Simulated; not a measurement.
# SnS4Cu2Hg, PBE: a self-consistent calculation at fixed positions

Program: an electronic-structure code (development build), plane waves with its own PAW datasets. The cell is a known structure type with other elements put in, then strained and with its atoms displaced. It was generated, and needn't be a real material.

## Input

Lengths are in Å, energies in eV and positions fractional. Keys for the starting density, mixing and convergence are left out.

```yaml
crystal:
  lattice:
    - [-0.018546, 5.726068, -0.046362]
    - [5.731173, -0.018546, 0.003229]
    - [2.853151, 2.89917, -5.560374]
  atoms:
    - { symbol: Sn, position: [0.511377, 0.511968, 0.000961] }
    - { symbol: S, position: [0.370317, 0.387271, 0.734641] }
    - { symbol: S, position: [0.60788, 0.110642, 0.294835] }
    - { symbol: S, position: [0.891883, 0.885834, 0.715401] }
    - { symbol: S, position: [0.115324, 0.578041, 0.292737] }
    - { symbol: Cu, position: [0.753758, 0.240465, 0.492475] }
    - { symbol: Cu, position: [0.239735, 0.731679, 0.513877] }
    - { symbol: Hg, position: [0.992582, 0.997168, 0.996876] }
kpoints:
  mp_grid: { grid: [4, 4, 3], shift: [0.5, 0.5, 0.0] }
magnetization:
  spin_polarized: false
scf:
  occupations: { method: fermi_dirac }
  lower_state_search: "off"
hamiltonian:
  pseudopotentials: { kind: paw }
  xc: pbe
basis:
  ecutwfc: 420
```

## Result

- Free energy: -36698.3531 eV per cell, -4587.2941 eV per atom (its zero depends on the PAW datasets)
- Energy extrapolated to zero smearing: -36698.3401 eV per cell
- Valence electrons: 96
- k-points at the start of the run: 24
- Spin: not polarised

Electrons near each atom are the smooth valence density's integral over a sphere (radii in Å: Sn 1.40, S 1.32, Cu 1.40, Hg 1.40). The spheres may overlap, only waves up to 11 Å⁻¹ are summed, and the values aren't ionic charges.

| Atom | Electrons |
|---|---|
| Sn 1 | 12.18 |
| S 2 | 5.32 |
| S 3 | 5.34 |
| S 4 | 5.37 |
| S 5 | 5.34 |
| Cu 6 | 18.63 |
| Cu 7 | 18.57 |
| Hg 8 | 18.56 |

Long-wave Fourier components of the smooth valence density, as its integral over the cell times exp(-iG·r), in electrons:

| h k l | d, Å | Re | Im |
|---|---|---|---|
| 0 0 1 | 5.538 | -10.1 | 1.15 |
| 1 0 1 | 5.120 | 6.36 | 2.12 |
| 0 1 0 | 5.092 | 4.11 | 0.29 |
| 0 1 1 | 5.088 | 3.24 | 1.71 |
| 1 0 0 | 5.053 | 7.37 | 0.96 |
| 1 -1 0 | 4.064 | -7.25 | 3.74 |
| 1 1 1 | 4.037 | -7.47 | -3.43 |
| 1 -1 1 | 3.296 | 53.3 | 9.52 |
| 1 1 2 | 3.279 | 51.5 | -9.58 |
| 1 -1 -1 | 3.257 | 52.2 | -12.9 |
| 1 1 0 | 3.246 | 50.6 | 14.4 |
| 1 0 2 | 3.126 | 2.17 | 1.73 |
| 0 1 -1 | 3.105 | 7.64 | 0.52 |
| 0 1 2 | 3.102 | 8.89 | 1.51 |

This state isn't known to be the ground state.
